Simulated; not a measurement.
# Li2BiZn, r2SCAN: a self-consistent calculation at fixed positions

Program: an electronic-structure code (development build), plane waves with its own PAW datasets. The cell is a known structure type with other elements put in, then strained and with its atoms displaced. It was generated, and needn't be a real material.

## Input

Lengths are in Å, energies in eV and positions fractional. Keys for the starting density, mixing and convergence are left out.

```yaml
crystal:
  lattice:
    - [0.042385, 3.108938, 3.019716]
    - [3.224034, -0.061846, 3.123946]
    - [3.231028, 3.220162, -0.068839]
  atoms:
    - { symbol: Li, position: [0.224715, 0.219475, 0.304381] }
    - { symbol: Bi, position: [0.948753, 0.038997, 0.008969] }
    - { symbol: Zn, position: [0.732421, 0.769039, 0.706551] }
    - { symbol: Li, position: [0.539406, 0.481415, 0.51684] }
kpoints:
  mp_grid: { grid: [5, 5, 5], shift: [0.0, 0.0, 0.5] }
magnetization:
  spin_polarized: false
scf:
  occupations: { method: fermi_dirac }
  lower_state_search: "off"
hamiltonian:
  pseudopotentials: { kind: paw }
  xc: r2scan
basis:
  ecutwfc: 500
```

## Result

- Free energy: -16146.9149 eV per cell, -4036.7287 eV per atom (its zero depends on the PAW datasets)
- Energy extrapolated to zero smearing: -16146.8807 eV per cell
- Valence electrons: 33
- k-points at the start of the run: 63
- Spin: not polarised

Electrons near each atom are the smooth valence density's integral over a sphere (radii in Å: Li 1.40, Bi 1.40, Zn 1.40). The spheres may overlap, only waves up to 11 Å⁻¹ are summed, and the values aren't ionic charges.

| Atom | Electrons |
|---|---|
| Li 1 | 2.94 |
| Bi 2 | 13.13 |
| Zn 3 | 11.42 |
| Li 4 | 2.84 |

Long-wave Fourier components of the smooth valence density, as its integral over the cell times exp(-iG·r), in electrons:

| h k l | d, Å | Re | Im |
|---|---|---|---|
| 0 0 1 | 3.730 | 4.39 | 6.79 |
| 0 1 0 | 3.720 | 8.85 | 4.68 |
| 1 1 1 | 3.622 | 9.93 | -6.23 |
| 1 0 0 | 3.558 | 6.24 | 10.6 |
| 0 1 1 | 3.206 | -0.52 | -3.59 |
| 1 0 1 | 3.192 | -0.04 | -1.36 |
| 1 1 0 | 3.103 | -0.30 | -0.20 |
| 0 1 -1 | 2.288 | 14.8 | -2.57 |
| 1 1 2 | 2.280 | 14.5 | 2.38 |
| 1 -1 0 | 2.244 | 14.3 | 3.82 |
| 1 2 1 | 2.243 | 15.1 | -0.04 |
| 1 0 -1 | 2.216 | 14.5 | 1.29 |
| 2 1 1 | 2.166 | 13.8 | 3.67 |
| 1 0 2 | 1.957 | 7.31 | -2.18 |

This state isn't known to be the ground state.
